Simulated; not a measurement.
# Y2O3Cu2, r2SCAN +U: a self-consistent calculation at fixed positions

Program: an electronic-structure code (development build), plane waves with its own PAW datasets. The cell is a crystal's, with a point defect. It was generated, and needn't be a real material.

## Input

Lengths are in Å, energies in eV and positions fractional. Keys for the starting density, mixing and convergence are left out.

```yaml
crystal:
  lattice:
    - [1.811256, 3.065487, 0.130787]
    - [-1.595598, 2.940977, -0.002931]
    - [0.430886, 0.237868, 11.112045]
  atoms:
    - { symbol: "Y", position: [0.002557, 0.016961, 0.997874] }
    - { symbol: "Y", position: [0.998584, 0.001084, 0.498788] }
    - { symbol: O, position: [0.660397, 0.679284, 0.59115] }
    - { symbol: O, position: [0.335858, 0.317293, 0.412746] }
    - { symbol: O, position: [0.653427, 0.656816, 0.909494] }
    - { symbol: Cu, position: [0.34219, 0.322031, 0.252634] }
    - { symbol: Cu, position: [0.680252, 0.650097, 0.747071] }
kpoints:
  mp_grid: { grid: [6, 6, 2], shift: [0.0, 0.0, 0.0] }
magnetization:
  spin_polarized: true
scf:
  occupations: { method: fermi_dirac }
hamiltonian:
  pseudopotentials: { kind: paw }
  xc: r2scan
  hubbard:
    projectors: all-electron-ortho-atomic
    sites: [{ species: Cu, l: d, u_eff: 5.31 }]
    double_counting: amf
total_charge: 1
basis:
  ecutwfc: 500
```

## Result

- Free energy: -22703.9981 eV per cell, -3243.4283 eV per atom (its zero depends on the PAW datasets)
- Energy extrapolated to zero smearing: -22703.9801 eV per cell
- Valence electrons: 77
- k-points at the start of the run: 40
- Spin: collinear
- Total spin moment of the cell: about 1.0 μB

Electrons near each atom are the smooth valence density's integral over a sphere (radii in Å: Y 1.40, O 0.95, Cu 1.40). The spheres may overlap, only waves up to 11 Å⁻¹ are summed, and the values aren't ionic charges. The spin moments are the program's own, from other spheres that don't overlap.

| Atom | Electrons | Spin moment, μB |
|---|---|---|
| Y 1 | 8.90 | 0.00 |
| Y 2 | 9.16 | 0.00 |
| O 3 | 5.84 | 0.00 |
| O 4 | 5.85 | 0.01 |
| O 5 | 5.80 | 0.00 |
| Cu 6 | 18.39 | 0.77 |
| Cu 7 | 19.18 | 0.13 |

Long-wave Fourier components of the smooth valence density, as its integral over the cell times exp(-iG·r), in electrons:

| h k l | d, Å | Re | Im |
|---|---|---|---|
| 0 0 1 | 11.080 | -5.76 | 3.39 |
| 0 0 2 | 5.540 | -10.6 | 5.06 |
| 0 0 3 | 3.693 | 1.78 | 4.86 |
| 1 0 0 | 3.045 | -10.9 | 4.73 |
| 1 0 1 | 3.004 | -29.3 | 3.34 |
| 1 1 0 | 2.996 | -10.7 | -5.28 |
| 1 1 1 | 2.920 | 33.9 | -4.46 |
| 1 0 -1 | 2.873 | 32.6 | 2.68 |
| 0 1 0 | 2.868 | -10.7 | 1.87 |
| 1 1 -1 | 2.864 | -27.6 | -3.58 |
| 0 1 -1 | 2.807 | 31.3 | 6.11 |
| 1 0 2 | 2.773 | 24.3 | -1.65 |
| 0 0 4 | 2.770 | 29.3 | 4.27 |
| 0 1 1 | 2.746 | -28.4 | -0.82 |

This state isn't known to be the ground state.
